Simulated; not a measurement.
# O4PrClBi2, r2SCAN: a self-consistent calculation at fixed positions

Program: an electronic-structure code (development build), plane waves with its own PAW datasets. The cell matches entry 1526486 of the Crystallography Open Database, at 1.027 times its volume per atom.

## Input

Lengths are in Å, energies in eV and positions fractional. Keys for the starting density, mixing and convergence are left out.

```yaml
crystal:
  lattice:
    - [3.953243, 0.0, 0.0]
    - [0.0, 3.953243, 0.0]
    - [0.0, 0.0, 9.082046]
  atoms:
    - { symbol: O, position: [0.5, 0.0, 0.839] }
    - { symbol: O, position: [0.0, 0.5, 0.839] }
    - { symbol: O, position: [0.5, 0.0, 0.161] }
    - { symbol: O, position: [0.0, 0.5, 0.161] }
    - { symbol: Pr, position: [0.0, 0.0, 0.0] }
    - { symbol: Cl, position: [0.0, 0.0, 0.5] }
    - { symbol: Bi, position: [0.5, 0.5, 0.7151] }
    - { symbol: Bi, position: [0.5, 0.5, 0.2849] }
kpoints:
  mp_grid: { grid: [5, 5, 2], shift: [0.0, 0.0, 0.0] }
magnetization:
  spin_polarized: false
scf:
  occupations: { method: fermi_dirac }
  lower_state_search: standard
hamiltonian:
  pseudopotentials: { kind: paw }
  xc: r2scan
basis:
  ecutwfc: 500
```

## Result

- Free energy: -35134.2002 eV per cell, -4391.7750 eV per atom (its zero depends on the PAW datasets)
- Energy extrapolated to zero smearing: -35134.0125 eV per cell
- Valence electrons: 74
- k-points at the start of the run: 26 (the crystal's symmetry wasn't imposed)
- Spin: not polarised

Electrons near each atom are the smooth valence density's integral over a sphere (radii in Å: O 0.95, Pr 1.40, Cl 1.28, Bi 1.40). The spheres may overlap, only waves up to 11 Å⁻¹ are summed, and the values aren't ionic charges.

| Atom | Electrons |
|---|---|
| O 1 | 5.70 |
| O 2 | 5.70 |
| O 3 | 5.70 |
| O 4 | 5.70 |
| Pr 5 | 10.35 |
| Cl 6 | 6.19 |
| Bi 7 | 12.63 |
| Bi 8 | 12.63 |

Long-wave Fourier components of the smooth valence density, as its integral over the cell times exp(-iG·r), in electrons:

| h k l | d, Å | Re | Im |
|---|---|---|---|
| 0 0 1 | 9.082 | 11.5 | 0.00 |
| 0 0 2 | 4.541 | -15.1 | 0.00 |
| 0 1 0 | 3.953 | -7.24 | 0.00 |
| 1 0 0 | 3.953 | -7.24 | 0.00 |
| 0 1 1 | 3.625 | 6.78 | 0.00 |
| 0 1 -1 | 3.625 | 6.78 | 0.00 |
| 1 0 1 | 3.625 | 6.78 | 0.00 |
| 1 0 -1 | 3.625 | 6.78 | 0.00 |
| 0 0 3 | 3.027 | -6.44 | 0.00 |
| 0 1 2 | 2.982 | 23.1 | 0.00 |
| 0 1 -2 | 2.982 | 23.1 | 0.00 |
| 1 0 2 | 2.982 | 23.1 | 0.00 |
| 1 0 -2 | 2.982 | 23.1 | 0.00 |
| 1 1 0 | 2.795 | 5.40 | 0.00 |

This state isn't known to be the ground state.
